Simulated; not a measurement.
# B2Be4O6F2V, r2SCAN: a self-consistent calculation at fixed positions

Program: an electronic-structure code (development build), plane waves with its own PAW datasets. The cell is a crystal's, with a point defect. It was generated, and needn't be a real material.

## Input

Lengths are in Å, energies in eV and positions fractional. Keys for the starting density, mixing and convergence are left out.

```yaml
crystal:
  lattice:
    - [4.469642, 0.020551, -0.025665]
    - [-2.217024, 3.915112, 0.079122]
    - [-2.276947, 1.441515, 8.598349]
  atoms:
    - { symbol: B, position: [0.736035, 0.252027, 0.244395] }
    - { symbol: B, position: [0.260053, 0.753067, 0.751123] }
    - { symbol: Be, position: [0.448662, 0.560902, 0.309652] }
    - { symbol: Be, position: [0.067386, 0.942479, 0.189151] }
    - { symbol: Be, position: [0.560652, 0.426135, 0.692615] }
    - { symbol: Be, position: [0.928169, 0.065123, 0.806065] }
    - { symbol: O, position: [0.033528, 0.238528, 0.254935] }
    - { symbol: O, position: [0.747622, 0.563257, 0.249064] }
    - { symbol: O, position: [0.448657, 0.944468, 0.254028] }
    - { symbol: O, position: [0.947185, 0.750867, 0.753986] }
    - { symbol: O, position: [0.255908, 0.459643, 0.754517] }
    - { symbol: O, position: [0.558984, 0.052949, 0.755802] }
    - { symbol: F, position: [0.475975, 0.494073, 0.502209] }
    - { symbol: F, position: [0.00539, 0.004844, 0.010375] }
    - { symbol: V, position: [0.672193, 0.149824, 0.513314] }
kpoints:
  mp_grid: { grid: [5, 5, 2], shift: [0.0, 0.5, 0.5] }
magnetization:
  spin_polarized: false
scf:
  occupations: { method: fermi_dirac }
  lower_state_search: "off"
hamiltonian:
  pseudopotentials: { kind: paw }
  xc: r2scan
basis:
  ecutwfc: 500
```

## Result

- Free energy: -8646.0482 eV per cell, -576.4032 eV per atom (its zero depends on the PAW datasets)
- Energy extrapolated to zero smearing: -8645.9585 eV per cell
- Valence electrons: 77
- k-points at the start of the run: 25
- Spin: not polarised

Electrons near each atom are the smooth valence density's integral over a sphere (radii in Å: B 1.15, Be 1.31, O 0.95, F 0.96, V 1.40). The spheres may overlap, only waves up to 11 Å⁻¹ are summed, and the values aren't ionic charges.

| Atom | Electrons |
|---|---|
| B 1 | 5.62 |
| B 2 | 5.64 |
| Be 3 | 4.21 |
| Be 4 | 4.60 |
| Be 5 | 4.17 |
| Be 6 | 4.08 |
| O 7 | 6.02 |
| O 8 | 6.03 |
| O 9 | 6.04 |
| O 10 | 5.98 |
| O 11 | 6.07 |
| O 12 | 6.09 |
| F 13 | 6.83 |
| F 14 | 6.82 |
| V 15 | 12.13 |

Long-wave Fourier components of the smooth valence density, as its integral over the cell times exp(-iG·r), in electrons:

| h k l | d, Å | Re | Im |
|---|---|---|---|
| 0 0 1 | 8.559 | -11.8 | 0.67 |
| 0 0 2 | 4.280 | -15.3 | -1.34 |
| 0 1 0 | 3.859 | 6.31 | -7.60 |
| 1 0 0 | 3.859 | -4.63 | 8.25 |
| 1 -1 -1 | 3.840 | 10.0 | -0.56 |
| 0 1 1 | 3.788 | 2.21 | 7.43 |
| 1 0 -1 | 3.724 | 12.0 | -6.54 |
| 1 -1 0 | 3.677 | -2.11 | 2.42 |
| 1 -1 -2 | 3.353 | 8.48 | 0.94 |
| 1 0 1 | 3.343 | 21.3 | -8.01 |
| 0 1 -1 | 3.299 | 11.2 | 7.87 |
| 0 1 2 | 3.170 | 3.75 | -9.21 |
| 1 0 -2 | 3.096 | -5.12 | 5.57 |
| 1 -1 1 | 3.051 | 8.35 | -3.21 |

This state isn't known to be the ground state.
